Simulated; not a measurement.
# PtMo2B2, a composed functional: a self-consistent calculation at fixed positions

Program: an electronic-structure code (development build), plane waves with its own PAW datasets. The cell is a known structure type with other elements put in, then strained and with its atoms displaced. It was generated, and needn't be a real material.

## Input

Lengths are in Å, energies in eV and positions fractional. Keys for the starting density, mixing and convergence are left out.

```yaml
crystal:
  lattice:
    - [-0.011199, -0.034878, 3.194844]
    - [3.514192, -2.311001, 1.609924]
    - [3.497527, 2.267705, -1.634824]
  atoms:
    - { symbol: Pt, position: [0.032453, 0.021515, 0.989918] }
    - { symbol: Mo, position: [0.580205, 0.657371, 0.731459] }
    - { symbol: Mo, position: [0.507513, 0.279937, 0.307426] }
    - { symbol: B, position: [0.8002, 0.695411, 0.30147] }
    - { symbol: B, position: [0.199406, 0.344465, 0.71276] }
kpoints:
  mp_grid: { grid: [7, 5, 5], shift: [0.0, 0.5, 0.0] }
magnetization:
  spin_polarized: false
scf:
  occupations: { method: fermi_dirac }
  lower_state_search: "off"
hamiltonian:
  pseudopotentials: { kind: paw }
  xc: { exchange: { slater: 0.51, b88: 0.49 }, correlation: pbesol }
basis:
  ecutwfc: 420
```

## Result

- Free energy: -22453.6446 eV per cell, -4490.7289 eV per atom (its zero depends on the PAW datasets)
- Energy extrapolated to zero smearing: -22453.6163 eV per cell
- Valence electrons: 52
- k-points at the start of the run: 88
- Spin: not polarised

Electrons near each atom are the smooth valence density's integral over a sphere (radii in Å: Pt 1.40, Mo 1.40, B 1.15). The spheres may overlap, only waves up to 11 Å⁻¹ are summed, and the values aren't ionic charges.

| Atom | Electrons |
|---|---|
| Pt 1 | 18.09 |
| Mo 2 | 13.46 |
| Mo 3 | 13.25 |
| B 4 | 3.47 |
| B 5 | 3.77 |

Long-wave Fourier components of the smooth valence density, as its integral over the cell times exp(-iG·r), in electrons:

| h k l | d, Å | Re | Im |
|---|---|---|---|
| 0 1 0 | 3.834 | 4.10 | -2.98 |
| 0 0 1 | 3.791 | 7.42 | 1.45 |
| 0 1 1 | 3.506 | 1.06 | -2.58 |
| 1 0 -1 | 2.915 | 14.2 | -3.99 |
| 1 1 0 | 2.899 | 9.54 | -3.38 |
| 1 1 -1 | 2.640 | -3.60 | -4.40 |
| 1 0 0 | 2.586 | -2.37 | 1.55 |
| 0 1 -1 | 2.271 | 16.6 | 1.92 |
| 1 2 0 | 2.110 | 15.1 | -2.40 |
| 1 0 -2 | 2.108 | 14.1 | -2.44 |
| 1 -1 -1 | 2.094 | 13.2 | -2.91 |
| 0 2 1 | 2.089 | 13.6 | 0.97 |
| 1 1 1 | 2.068 | 14.9 | -3.57 |
| 0 1 2 | 2.068 | 13.6 | -0.33 |

This state isn't known to be the ground state.
